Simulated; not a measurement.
# Ta, r2SCAN: a self-consistent calculation at fixed positions

Program: an electronic-structure code (development build), plane waves with its own PAW datasets. The system is an isolated atom, molecule or cluster in a periodic box.

## Input

Lengths are in Å, energies in eV and positions fractional. Keys for the starting density, mixing and convergence are left out.

```yaml
crystal:
  lattice:
    - [8.495474, 0.0, 0.0]
    - [0.0, 11.136872, 0.0]
    - [0.0, 0.0, 11.567123]
  atoms:
    - { symbol: Ta, position: [0.474731, 0.432234, 0.640774] }
kpoints:
  mp_grid: { grid: [1, 1, 1], shift: [0.0, 0.0, 0.0] }
magnetization:
  spin_polarized: false
scf:
  occupations: { method: fermi_dirac }
  lower_state_search: "off"
hamiltonian:
  pseudopotentials: { kind: paw }
  xc: r2scan
basis:
  ecutwfc: 500
```

## Result

- Free energy: -9934.2508 eV per cell, -9934.2508 eV per atom (its zero depends on the PAW datasets)
- Energy extrapolated to zero smearing: -9933.9454 eV per cell
- Valence electrons: 13
- k-points at the start of the run: 1
- Spin: not polarised

Electrons near each atom are the smooth valence density's integral over a sphere (radii in Å: Ta 1.40). The spheres may overlap, only waves up to 11 Å⁻¹ are summed, and the values aren't ionic charges.

| Atom | Electrons |
|---|---|
| Ta 1 | 10.69 |

Long-wave Fourier components of the smooth valence density, as its integral over the cell times exp(-iG·r), in electrons:

| h k l | d, Å | Re | Im |
|---|---|---|---|
| 0 0 1 | 11.567 | -7.76 | 9.47 |
| 0 1 0 | 11.137 | -11.1 | -5.03 |
| 1 0 0 | 8.495 | -11.5 | -1.84 |
| 0 1 1 | 8.023 | 10.3 | -5.10 |
| 0 1 -1 | 8.023 | 2.97 | 11.1 |
| 1 0 1 | 6.847 | 8.25 | -7.32 |
| 1 0 -1 | 6.847 | 5.55 | 9.53 |
| 1 1 0 | 6.755 | 9.15 | 6.06 |
| 1 -1 0 | 6.755 | 10.6 | -2.90 |
| 1 1 1 | 5.833 | -9.96 | 3.08 |
| 1 1 -1 | 5.833 | -1.06 | -10.4 |
| 1 -1 1 | 5.833 | -4.24 | 9.52 |
| 1 -1 -1 | 5.833 | -8.50 | -6.03 |
| 0 0 2 | 5.784 | -2.05 | -10.2 |

This state isn't known to be the ground state.
